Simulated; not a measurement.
# Fe4Cr4P4, r2SCAN: a self-consistent calculation at fixed positions

Program: an electronic-structure code (development build), plane waves with its own PAW datasets. The cell is strained, with displaced atoms. It was generated, and needn't be a real material.

## Input

Lengths are in Å, energies in eV and positions fractional. Keys for the starting density, mixing and convergence are left out.

```yaml
crystal:
  lattice:
    - [6.048958, -0.051036, -0.005143]
    - [-0.031227, 3.745938, -0.012876]
    - [-0.00587, -0.024021, 6.734831]
  atoms:
    - { symbol: Fe, position: [0.161899, 0.264471, 0.557499] }
    - { symbol: Fe, position: [0.341501, 0.734906, 0.06761] }
    - { symbol: Fe, position: [0.644056, 0.254275, 0.948536] }
    - { symbol: Fe, position: [0.848829, 0.741263, 0.436768] }
    - { symbol: Cr, position: [0.027189, 0.2619, 0.167812] }
    - { symbol: Cr, position: [0.481046, 0.757612, 0.664292] }
    - { symbol: Cr, position: [0.520594, 0.249468, 0.34199] }
    - { symbol: Cr, position: [0.974528, 0.749102, 0.836974] }
    - { symbol: P, position: [0.764457, 0.25712, 0.624018] }
    - { symbol: P, position: [0.73021, 0.746144, 0.132567] }
    - { symbol: P, position: [0.27482, 0.257462, 0.87345] }
    - { symbol: P, position: [0.242435, 0.764955, 0.381606] }
kpoints:
  mp_grid: { grid: [3, 5, 3], shift: [0.5, 0.5, 0.5] }
magnetization:
  spin_polarized: false
scf:
  occupations: { method: fermi_dirac }
  lower_state_search: "off"
hamiltonian:
  pseudopotentials: { kind: paw }
  xc: r2scan
basis:
  ecutwfc: 500
```

## Result

- Free energy: -34511.5769 eV per cell, -2875.9647 eV per atom (its zero depends on the PAW datasets)
- Energy extrapolated to zero smearing: -34511.3187 eV per cell
- Valence electrons: 140
- k-points at the start of the run: 23
- Spin: not polarised

Electrons near each atom are the smooth valence density's integral over a sphere (radii in Å: Fe 1.40, Cr 1.40, P 1.39). The spheres may overlap, only waves up to 11 Å⁻¹ are summed, and the values aren't ionic charges.

| Atom | Electrons |
|---|---|
| Fe 1 | 16.26 |
| Fe 2 | 16.26 |
| Fe 3 | 16.23 |
| Fe 4 | 16.26 |
| Cr 5 | 13.29 |
| Cr 6 | 13.39 |
| Cr 7 | 13.42 |
| Cr 8 | 13.26 |
| P 9 | 5.07 |
| P 10 | 5.16 |
| P 11 | 5.14 |
| P 12 | 5.23 |

Long-wave Fourier components of the smooth valence density, as its integral over the cell times exp(-iG·r), in electrons:

| h k l | d, Å | Re | Im |
|---|---|---|---|
| 0 0 1 | 6.735 | -0.87 | -1.84 |
| 1 0 0 | 6.048 | -1.51 | -1.32 |
| 1 0 -1 | 4.504 | -5.69 | 0.79 |
| 1 0 1 | 4.496 | -6.45 | -0.27 |
| 0 1 0 | 3.745 | -3.83 | 0.00 |
| 0 0 2 | 3.367 | 17.1 | -0.53 |
| 0 1 -1 | 3.283 | 9.56 | -0.85 |
| 0 1 1 | 3.264 | -10.7 | 1.12 |
| 1 -1 0 | 3.208 | -0.17 | -0.71 |
| 1 1 0 | 3.161 | -2.62 | 2.53 |
| 2 0 0 | 3.024 | 12.7 | -0.19 |
| 1 0 -2 | 2.944 | 22.3 | -1.06 |
| 1 0 2 | 2.940 | -25.0 | 1.02 |
| 1 -1 1 | 2.902 | -25.2 | 0.68 |

This state isn't known to be the ground state.
